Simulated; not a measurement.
# PbVO3, LC-ωPBE: a self-consistent calculation at fixed positions

Program: an electronic-structure code (development build), plane waves with its own PAW datasets. The cell matches entry 4004042 of the Crystallography Open Database, at 1.024 times its volume per atom.

## Input

Lengths are in Å, energies in eV and positions fractional. Keys for the starting density, mixing and convergence are left out.

```yaml
crystal:
  lattice:
    - [3.833638, 0.0, 0.0]
    - [0.0, 3.833638, 0.0]
    - [0.0, 0.0, 4.713349]
  atoms:
    - { symbol: Pb, position: [0.0, 0.0, 0.0] }
    - { symbol: V, position: [0.5, 0.5, 0.5668] }
    - { symbol: O, position: [0.5, 0.5, 0.2102] }
    - { symbol: O, position: [0.5, 0.0, 0.6889] }
    - { symbol: O, position: [0.0, 0.5, 0.6889] }
kpoints:
  mp_grid: { grid: [3, 3, 3], shift: [0, 0, 0] }
magnetization:
  spin_polarized: false
scf:
  occupations: { method: fermi_dirac }
hamiltonian:
  pseudopotentials: { kind: paw }
  xc: lc_wpbe
basis:
  ecutwfc: 420
```

## Result

The hybrid ran on the mesh above. Its free energy and density were then corrected to a 5×5×4 mesh, by adding the change that a PBE run showed between the two meshes.

- Free energy: -16513.0382 eV per cell, -3302.6076 eV per atom (its zero depends on the PAW datasets)
- Valence electrons: 45
- k-points at the start of the run: 6
- Spin: not polarised

Electrons near each atom are the smooth valence density's integral over a sphere (radii in Å: Pb 1.40, V 1.40, O 0.95). The spheres may overlap, only waves up to 11 Å⁻¹ are summed, and the values aren't ionic charges.

| Atom | Electrons |
|---|---|
| Pb 1 | 11.83 |
| V 2 | 13.20 |
| O 3 | 5.71 |
| O 4 | 5.73 |
| O 5 | 5.73 |

Long-wave Fourier components of the smooth valence density, as its integral over the cell times exp(-iG·r), in electrons:

| h k l | d, Å | Re | Im |
|---|---|---|---|
| 0 0 1 | 4.713 | -1.88 | 8.99 |
| 0 1 0 | 3.834 | -5.26 | 0.00 |
| 1 0 0 | 3.834 | -5.26 | 0.00 |
| 0 1 1 | 2.974 | 13.7 | 1.02 |
| 0 1 -1 | 2.974 | 13.7 | -1.02 |
| 1 0 1 | 2.974 | 13.7 | 1.02 |
| 1 0 -1 | 2.974 | 13.7 | -1.02 |
| 1 1 0 | 2.711 | 9.91 | 0.00 |
| 1 -1 0 | 2.711 | 9.91 | 0.00 |
| 0 0 2 | 2.357 | 1.54 | -12.1 |
| 1 1 1 | 2.350 | 3.14 | -7.83 |
| 1 1 -1 | 2.350 | 3.14 | 7.83 |
| 1 -1 1 | 2.350 | 3.14 | -7.83 |
| 1 -1 -1 | 2.350 | 3.14 | 7.83 |

This state isn't known to be the ground state.
